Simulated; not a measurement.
# Sb2Au2Sm, revPBE: a self-consistent calculation at fixed positions

Program: an electronic-structure code (development build), plane waves with its own PAW datasets. The cell is a known structure type with other elements put in, then strained and with its atoms displaced. It was generated, and needn't be a real material.

## Input

Lengths are in Å, energies in eV and positions fractional. Keys for the starting density, mixing and convergence are left out.

```yaml
crystal:
  lattice:
    - [-0.046704, 4.358153, 0.002146]
    - [4.378137, -0.046704, 0.007344]
    - [2.157264, 2.153255, -5.008646]
  atoms:
    - { symbol: Sb, position: [0.318217, 0.354645, 0.284737] }
    - { symbol: Sb, position: [0.581471, 0.633122, 0.719123] }
    - { symbol: Au, position: [0.734041, 0.204546, 0.496689] }
    - { symbol: Au, position: [0.25864, 0.741645, 0.5087] }
    - { symbol: Sm, position: [0.973393, 0.079483, 0.9663] }
kpoints:
  mp_grid: { grid: [5, 5, 4], shift: [0.5, 0.5, 0.0] }
magnetization:
  spin_polarized: false
scf:
  occupations: { method: cold, width: 0.0729 }
  lower_state_search: "off"
hamiltonian:
  pseudopotentials: { kind: paw }
  xc: revpbe
basis:
  ecutwfc: 420
```

## Result

- Free energy: -47541.8556 eV per cell, -9508.3711 eV per atom (its zero depends on the PAW datasets)
- Energy extrapolated to zero smearing: -47541.8639 eV per cell
- Valence electrons: 84
- k-points at the start of the run: 51
- Spin: not polarised

Electrons near each atom are the smooth valence density's integral over a sphere (radii in Å: Sb 1.40, Au 1.40, Sm 1.40). The spheres may overlap, only waves up to 11 Å⁻¹ are summed, and the values aren't ionic charges.

| Atom | Electrons |
|---|---|
| Sb 1 | 13.81 |
| Sb 2 | 14.14 |
| Au 3 | 18.63 |
| Au 4 | 18.73 |
| Sm 5 | 13.84 |

Long-wave Fourier components of the smooth valence density, as its integral over the cell times exp(-iG·r), in electrons:

| h k l | d, Å | Re | Im |
|---|---|---|---|
| 0 0 1 | 5.013 | -24.2 | 3.24 |
| 0 1 0 | 4.017 | -1.03 | -5.32 |
| 0 1 1 | 4.007 | -7.27 | -4.18 |
| 1 0 0 | 3.998 | -5.35 | -2.78 |
| 1 0 1 | 3.995 | 1.42 | 0.33 |
| 1 -1 0 | 3.122 | 0.71 | 14.2 |
| 1 1 1 | 3.056 | 2.84 | 0.91 |
| 0 1 -1 | 2.661 | 18.2 | -4.61 |
| 1 0 -1 | 2.653 | 21.4 | 4.05 |
| 0 1 2 | 2.652 | 25.8 | 0.17 |
| 1 -1 1 | 2.652 | 21.5 | 1.37 |
| 1 0 2 | 2.651 | 17.1 | 8.45 |
| 1 -1 -1 | 2.648 | 24.9 | -0.11 |
| 1 1 0 | 2.613 | 24.8 | 0.64 |

This state isn't known to be the ground state.
